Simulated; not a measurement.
# Au2Na4, PBE: a self-consistent calculation at fixed positions

Program: an electronic-structure code (development build), plane waves with its own PAW datasets. The cell is a slab in vacuum. It was generated, and needn't be a real material.

## Input

Lengths are in Å, energies in eV and positions fractional. Keys for the starting density, mixing and convergence are left out.

```yaml
crystal:
  lattice:
    - [5.783708, 0.0, 0.0]
    - [1.966088, 8.764939, 0.0]
    - [0.0, 0.0, 18.5410826]
  atoms:
    - { symbol: Au, position: [0.640023, 0.868918, 0.45844141] }
    - { symbol: Au, position: [0.994697, 0.623635, 0.54155859] }
    - { symbol: Na, position: [0.014931, 0.376188, 0.47249596] }
    - { symbol: Na, position: [0.121796, 0.960862, 0.51297489] }
    - { symbol: Na, position: [0.578456, 0.208867, 0.52735971] }
    - { symbol: Na, position: [0.489592, 0.605452, 0.50209189] }
kpoints:
  mp_grid: { grid: [3, 2, 1], shift: [0.5, 0.5, 0.0] }
magnetization:
  spin_polarized: false
scf:
  occupations: { method: fermi_dirac }
  lower_state_search: "off"
hamiltonian:
  pseudopotentials: { kind: paw }
  xc: pbe
efield:
  axis: 3
  dipole_correction: true
  amplitude: -0.027
basis:
  ecutwfc: 420
```

## Result

- Free energy: -32243.1672 eV per cell, -5373.8612 eV per atom (its zero depends on the PAW datasets)
- Energy extrapolated to zero smearing: -32243.1419 eV per cell
- Valence electrons: 74
- k-points at the start of the run: 3
- Spin: not polarised

Electrons near each atom are the smooth valence density's integral over a sphere (radii in Å: Au 1.40, Na 1.40). The spheres may overlap, only waves up to 11 Å⁻¹ are summed, and the values aren't ionic charges.

| Atom | Electrons |
|---|---|
| Au 1 | 17.73 |
| Au 2 | 17.77 |
| Na 3 | 8.34 |
| Na 4 | 8.19 |
| Na 5 | 8.21 |
| Na 6 | 8.28 |

Long-wave Fourier components of the smooth valence density, as its integral over the cell times exp(-iG·r), in electrons:

| h k l | d, Å | Re | Im |
|---|---|---|---|
| 0 0 1 | 18.541 | -71.5 | 0.83 |
| 0 0 2 | 9.271 | 64.4 | -1.60 |
| 0 1 0 | 8.765 | -2.94 | 19.0 |
| 0 1 1 | 7.924 | 3.17 | -22.6 |
| 0 1 -1 | 7.924 | 2.56 | -13.5 |
| 0 1 2 | 6.369 | -3.20 | 23.6 |
| 0 1 -2 | 6.369 | -2.08 | 7.06 |
| 0 0 3 | 6.180 | -54.2 | 2.28 |
| 1 0 0 | 5.644 | 4.72 | 10.4 |
| 1 0 1 | 5.399 | -1.59 | -4.91 |
| 1 0 -1 | 5.399 | -7.24 | -14.6 |
| 1 1 0 | 5.303 | -19.2 | 6.26 |
| 1 1 1 | 5.098 | 13.6 | -2.70 |
| 1 1 -1 | 5.098 | 22.2 | -8.75 |

This state isn't known to be the ground state.
